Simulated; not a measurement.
# NiBr2, r2SCAN: a self-consistent calculation at fixed positions

Program: an electronic-structure code (development build), plane waves with its own PAW datasets. The cell is disordered. It was generated, and needn't be a real material.

## Input

Lengths are in Å, energies in eV and positions fractional. Keys for the starting density, mixing and convergence are left out.

```yaml
crystal:
  lattice:
    - [4.360499, 0.068679, -1.317855]
    - [-1.008296, 3.809509, -0.043141]
    - [0.038949, 1.362646, 4.498416]
  atoms:
    - { symbol: Ni, position: [0.934017, 0.467909, 0.658919] }
    - { symbol: Br, position: [0.628567, 0.779095, 0.002127] }
    - { symbol: Br, position: [0.226247, 0.156945, 0.304142] }
kpoints:
  mp_grid: { grid: [4, 5, 4], shift: [0.5, 0.5, 0.0] }
magnetization:
  spin_polarized: false
scf:
  occupations: { method: cold, width: 0.0153 }
  lower_state_search: "off"
hamiltonian:
  pseudopotentials: { kind: paw }
  xc: r2scan
basis:
  ecutwfc: 500
```

## Result

- Free energy: -11429.0834 eV per cell, -3809.6945 eV per atom (its zero depends on the PAW datasets)
- Energy extrapolated to zero smearing: -11429.0834 eV per cell
- Valence electrons: 32
- k-points at the start of the run: 40
- Spin: not polarised

Electrons near each atom are the smooth valence density's integral over a sphere (radii in Å: Ni 1.38, Br 1.40). The spheres may overlap, only waves up to 11 Å⁻¹ are summed, and the values aren't ionic charges.

| Atom | Electrons |
|---|---|
| Ni 1 | 16.71 |
| Br 2 | 5.94 |
| Br 3 | 5.94 |

Long-wave Fourier components of the smooth valence density, as the integral over the cell of the density times exp(-iG·r), in electrons:

| h k l | d, Å | Re | Im |
|---|---|---|---|
| 0 0 1 | 4.421 | -5.29 | 8.58 |
| 1 0 0 | 4.331 | 11.6 | 4.99 |
| 0 1 0 | 3.743 | -11.6 | -2.36 |
| 1 0 -1 | 3.496 | -1.59 | -9.89 |
| 0 1 1 | 3.230 | 7.26 | -7.62 |
| 1 -1 0 | 3.102 | -9.00 | -1.74 |
| 1 -1 -1 | 3.076 | 6.76 | 18.1 |
| 1 0 1 | 2.804 | -15.0 | 9.50 |
| 1 1 0 | 2.622 | -13.7 | -9.92 |
| 0 1 -1 | 2.588 | 6.12 | 15.4 |
| 1 1 1 | 2.279 | 9.11 | -3.82 |
| 1 1 -1 | 2.232 | -0.44 | 10.1 |
| 1 -1 1 | 2.211 | 7.94 | -7.98 |
| 0 0 2 | 2.211 | -4.45 | -9.63 |

This state isn't known to be the ground state. Spin polarisation was switched off, and a magnetic state may lie much lower.
